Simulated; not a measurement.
# Ag2H2Cl2, PBEsol: a self-consistent calculation at fixed positions

Program: an electronic-structure code (development build), plane waves with its own PAW datasets. The cell is a known structure type with other elements put in, at an estimated volume. It was generated, and needn't be a real material.

## Input

Lengths are in Å, energies in eV and positions fractional. Keys for the starting density, mixing and convergence are left out.

```yaml
crystal:
  lattice:
    - [4.009962, 0.0, 0.0]
    - [0.0, 4.009962, 0.0]
    - [0.0, 0.0, 6.551666]
  atoms:
    - { symbol: Ag, position: [0.0, 0.5, 0.215] }
    - { symbol: Ag, position: [0.5, 0.0, 0.785] }
    - { symbol: H, position: [0.0, 0.0, 0.0] }
    - { symbol: H, position: [0.5, 0.5, 0.0] }
    - { symbol: Cl, position: [0.0, 0.5, 0.65] }
    - { symbol: Cl, position: [0.5, 0.0, 0.35] }
kpoints:
  mp_grid: { grid: [5, 5, 3], shift: [0.5, 0.5, 0.5] }
magnetization:
  spin_polarized: false
scf:
  occupations: { method: fermi_dirac, width: 0.0354 }
  lower_state_search: "off"
hamiltonian:
  pseudopotentials: { kind: paw }
  xc: pbesol
basis:
  ecutwfc: 420
```

## Result

- Free energy: -17194.7766 eV per cell, -2865.7961 eV per atom (its zero depends on the PAW datasets)
- Energy extrapolated to zero smearing: -17194.7715 eV per cell
- Valence electrons: 54
- k-points at the start of the run: 12
- Spin: not polarised

Electrons near each atom are the smooth valence density's integral over a sphere (radii in Å: Ag 1.40, H 0.66, Cl 1.28). The spheres may overlap, only waves up to 11 Å⁻¹ are summed, and the values aren't ionic charges.

| Atom | Electrons |
|---|---|
| Ag 1 | 17.69 |
| Ag 2 | 17.69 |
| H 3 | 0.44 |
| H 4 | 0.44 |
| Cl 5 | 6.09 |
| Cl 6 | 6.09 |

Long-wave Fourier components of the smooth valence density, as its integral over the cell times exp(-iG·r), in electrons:

| h k l | d, Å | Re | Im |
|---|---|---|---|
| 0 0 1 | 6.552 | 2.09 | 0.00 |
| 0 1 1 | 3.420 | 0.00 | 20.0 |
| 0 1 -1 | 3.420 | 0.00 | -20.0 |
| 1 0 1 | 3.420 | 0.00 | -20.0 |
| 1 0 -1 | 3.420 | 0.00 | 20.0 |
| 0 0 2 | 3.276 | -25.3 | 0.00 |
| 1 1 0 | 2.836 | -29.5 | 0.00 |
| 1 -1 0 | 2.836 | -29.5 | 0.00 |
| 1 1 1 | 2.602 | -0.76 | 0.00 |
| 1 1 -1 | 2.602 | -0.76 | 0.00 |
| 1 -1 1 | 2.602 | -0.76 | 0.00 |
| 1 -1 -1 | 2.602 | -0.76 | 0.00 |
| 0 1 2 | 2.537 | 0.00 | 14.3 |
| 0 1 -2 | 2.537 | 0.00 | -14.3 |

This state isn't known to be the ground state.
